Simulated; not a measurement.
# Y2Ni4, PBE: a self-consistent calculation at fixed positions

Program: an electronic-structure code (development build), plane waves with its own PAW datasets. The cell is strained, with displaced atoms. It was generated, and needn't be a real material.

## Input

Lengths are in Å, energies in eV and positions fractional. Keys for the starting density, mixing and convergence are left out.

```yaml
crystal:
  lattice:
    - [-0.013268, 3.715301, 3.699269]
    - [3.667083, 0.016958, 3.669042]
    - [3.650915, 3.668905, 0.033127]
  atoms:
    - { symbol: "Y", position: [0.011781, 0.981066, 0.994379] }
    - { symbol: "Y", position: [0.257262, 0.231834, 0.265509] }
    - { symbol: Ni, position: [0.62463, 0.632955, 0.612412] }
    - { symbol: Ni, position: [0.126598, 0.647353, 0.606967] }
    - { symbol: Ni, position: [0.636933, 0.622729, 0.118826] }
    - { symbol: Ni, position: [0.605039, 0.121675, 0.644924] }
kpoints:
  mp_grid: { grid: [4, 4, 4], shift: [0.5, 0.5, 0.0] }
magnetization:
  spin_polarized: false
scf:
  occupations: { method: gaussian, width: 0.0457 }
  lower_state_search: "off"
hamiltonian:
  pseudopotentials: { kind: paw }
  xc: pbe
basis:
  ecutwfc: 420
```

## Result

- Free energy: -31058.5085 eV per cell, -5176.4181 eV per atom (its zero depends on the PAW datasets)
- Energy extrapolated to zero smearing: -31058.5064 eV per cell
- Valence electrons: 94
- k-points at the start of the run: 32
- Spin: not polarised

Electrons near each atom are the smooth valence density's integral over a sphere (radii in Å: Y 1.40, Ni 1.38). The spheres may overlap, only waves up to 11 Å⁻¹ are summed, and the values aren't ionic charges.

| Atom | Electrons |
|---|---|
| Y 1 | 9.00 |
| Y 2 | 9.00 |
| Ni 3 | 17.61 |
| Ni 4 | 17.61 |
| Ni 5 | 17.61 |
| Ni 6 | 17.61 |

Long-wave Fourier components of the smooth valence density, as its integral over the cell times exp(-iG·r), in electrons:

| h k l | d, Å | Re | Im |
|---|---|---|---|
| 1 0 0 | 4.275 | -15.7 | 13.4 |
| 1 1 1 | 4.254 | -15.3 | -13.4 |
| 0 1 0 | 4.228 | -11.6 | 17.7 |
| 0 0 1 | 4.204 | -15.6 | 14.5 |
| 1 0 1 | 3.683 | 0.28 | 0.63 |
| 1 1 0 | 3.667 | -1.55 | -0.44 |
| 0 1 1 | 3.666 | 0.71 | 0.79 |
| 2 1 1 | 2.621 | 8.62 | 0.50 |
| 1 -1 0 | 2.609 | 8.70 | -4.98 |
| 1 2 1 | 2.594 | 8.39 | -1.38 |
| 1 0 -1 | 2.591 | 8.37 | 4.89 |
| 1 1 2 | 2.588 | 8.54 | -2.00 |
| 0 1 -1 | 2.577 | 8.10 | -5.03 |
| 2 0 1 | 2.235 | 16.8 | 22.4 |

This state isn't known to be the ground state.
